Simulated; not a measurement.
# Li2Cu4O8, a composed functional: a self-consistent calculation at fixed positions

Program: an electronic-structure code (development build), plane waves with its own PAW datasets. The cell is a known structure type with other elements put in, at an estimated volume. It was generated, and needn't be a real material.

## Input

Lengths are in Å, energies in eV and positions fractional. Keys for the starting density, mixing and convergence are left out.

```yaml
crystal:
  lattice:
    - [0.0, 4.06652785, 4.06652785]
    - [4.06652785, 0.0, 4.06652785]
    - [4.06652785, 4.06652785, 0.0]
  atoms:
    - { symbol: Li, position: [0.125, 0.125, 0.125] }
    - { symbol: Li, position: [0.875, 0.875, 0.875] }
    - { symbol: Cu, position: [0.5, 0.5, 0.5] }
    - { symbol: Cu, position: [0.0, 0.5, 0.5] }
    - { symbol: Cu, position: [0.5, 0.5, 0.0] }
    - { symbol: Cu, position: [0.5, 0.0, 0.5] }
    - { symbol: O, position: [0.2647, 0.2647, 0.2647] }
    - { symbol: O, position: [0.2941, 0.7353, 0.7353] }
    - { symbol: O, position: [0.2647, 0.2647, 0.7059] }
    - { symbol: O, position: [0.7353, 0.2941, 0.7353] }
    - { symbol: O, position: [0.7059, 0.2647, 0.2647] }
    - { symbol: O, position: [0.7353, 0.7353, 0.7353] }
    - { symbol: O, position: [0.2647, 0.7059, 0.2647] }
    - { symbol: O, position: [0.7353, 0.7353, 0.2941] }
kpoints:
  mp_grid: { grid: [4, 4, 4], shift: [0.0, 0.0, 0.0] }
magnetization:
  spin_polarized: false
scf:
  occupations: { method: fermi_dirac }
  lower_state_search: "off"
hamiltonian:
  pseudopotentials: { kind: paw }
  xc:
    exchange: { pbe: { weight: 1.0, kappa: 0.896, mu: 0.2067 } }
    correlation: pbesol
basis:
  ecutwfc: 420
```

## Result

- Free energy: -31448.0123 eV per cell, -2246.2866 eV per atom (its zero depends on the PAW datasets)
- Energy extrapolated to zero smearing: -31447.7515 eV per cell
- Valence electrons: 130
- k-points at the start of the run: 8
- Spin: not polarised

Electrons near each atom are the smooth valence density's integral over a sphere (radii in Å: Li 1.40, Cu 1.40, O 0.95). The spheres may overlap, only waves up to 11 Å⁻¹ are summed, and the values aren't ionic charges.

| Atom | Electrons |
|---|---|
| Li 1 | 3.50 |
| Li 2 | 3.50 |
| Cu 3 | 19.72 |
| Cu 4 | 19.72 |
| Cu 5 | 19.72 |
| Cu 6 | 19.72 |
| O 7 | 5.63 |
| O 8 | 5.63 |
| O 9 | 5.63 |
| O 10 | 5.63 |
| O 11 | 5.63 |
| O 12 | 5.63 |
| O 13 | 5.63 |
| O 14 | 5.63 |

Long-wave Fourier components of the smooth valence density, as its integral over the cell times exp(-iG·r), in electrons:

| h k l | d, Å | Re | Im |
|---|---|---|---|
| 0 1 0 | 4.696 | -35.8 | 0.00 |
| 1 0 0 | 4.696 | -35.8 | 0.00 |
| 1 1 1 | 4.696 | 35.8 | 0.00 |
| 0 0 1 | 4.696 | -35.8 | 0.00 |
| 1 2 1 | 2.876 | -4.90 | 0.00 |
| 2 1 1 | 2.876 | -4.90 | 0.00 |
| 0 1 -1 | 2.876 | 4.90 | 0.00 |
| 1 0 -1 | 2.876 | 4.90 | 0.00 |
| 1 1 2 | 2.876 | -4.90 | 0.00 |
| 1 -1 0 | 2.876 | 4.90 | 0.00 |
| 0 2 1 | 2.452 | -26.9 | 0.00 |
| 2 0 1 | 2.452 | -26.9 | 0.00 |
| 1 2 0 | 2.452 | -26.9 | 0.00 |
| 1 2 2 | 2.452 | -26.9 | 0.00 |

This state isn't known to be the ground state.
